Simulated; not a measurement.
# Rb4S4, PBE: a self-consistent calculation at fixed positions

Program: an electronic-structure code (development build), plane waves with its own PAW datasets. The cell is a known structure type with other elements put in, at an estimated volume. It was generated, and needn't be a real material.

## Input

Lengths are in Å, energies in eV and positions fractional. Keys for the starting density, mixing and convergence are left out.

```yaml
crystal:
  lattice:
    - [13.224596, 0.0, 0.0]
    - [0.0, 4.461903, 0.0]
    - [0.0, 0.0, 4.855732]
  atoms:
    - { symbol: Rb, position: [0.118, 0.25, 0.115] }
    - { symbol: Rb, position: [0.382, 0.75, 0.615] }
    - { symbol: Rb, position: [0.618, 0.25, 0.385] }
    - { symbol: Rb, position: [0.882, 0.75, 0.885] }
    - { symbol: S, position: [0.85, 0.25, 0.478] }
    - { symbol: S, position: [0.65, 0.75, 0.978] }
    - { symbol: S, position: [0.35, 0.25, 0.022] }
    - { symbol: S, position: [0.15, 0.75, 0.522] }
kpoints:
  mp_grid: { grid: [2, 4, 4], shift: [0.5, 0.5, 0.5] }
magnetization:
  spin_polarized: false
scf:
  occupations: { method: fermi_dirac }
  lower_state_search: "off"
hamiltonian:
  pseudopotentials: { kind: paw }
  xc: pbe
basis:
  ecutwfc: 420
```

## Result

- Free energy: -16679.1013 eV per cell, -2084.8877 eV per atom (its zero depends on the PAW datasets)
- Energy extrapolated to zero smearing: -16678.7725 eV per cell
- Valence electrons: 60
- k-points at the start of the run: 4
- Spin: not polarised

Electrons near each atom are the smooth valence density's integral over a sphere (radii in Å: Rb 1.40, S 1.32). The spheres may overlap, only waves up to 11 Å⁻¹ are summed, and the values aren't ionic charges.

| Atom | Electrons |
|---|---|
| Rb 1 | 7.49 |
| Rb 2 | 7.49 |
| Rb 3 | 7.49 |
| Rb 4 | 7.49 |
| S 5 | 5.05 |
| S 6 | 5.05 |
| S 7 | 5.05 |
| S 8 | 5.05 |

Long-wave Fourier components of the smooth valence density, as the integral over the cell of the density times exp(-iG·r), in electrons:

| h k l | d, Å | Re | Im |
|---|---|---|---|
| 2 0 0 | 6.612 | -3.98 | 0.00 |
| 1 0 1 | 4.558 | 3.41 | 0.00 |
| 1 0 -1 | 4.558 | 3.41 | 0.00 |
| 2 0 1 | 3.914 | -12.5 | 0.00 |
| 2 0 -1 | 3.914 | 12.5 | 0.00 |
| 2 1 0 | 3.699 | -7.37 | 0.00 |
| 2 -1 0 | 3.699 | 7.37 | 0.00 |
| 4 0 0 | 3.306 | -28.4 | 0.00 |
| 0 1 1 | 3.285 | -13.9 | 0.00 |
| 0 1 -1 | 3.285 | 13.9 | 0.00 |
| 3 0 1 | 3.264 | 2.72 | 0.00 |
| 3 0 -1 | 3.264 | 2.72 | 0.00 |
| 1 1 1 | 3.188 | -18.4 | 0.00 |
| 1 1 -1 | 3.188 | -18.4 | 0.00 |

This state isn't known to be the ground state.
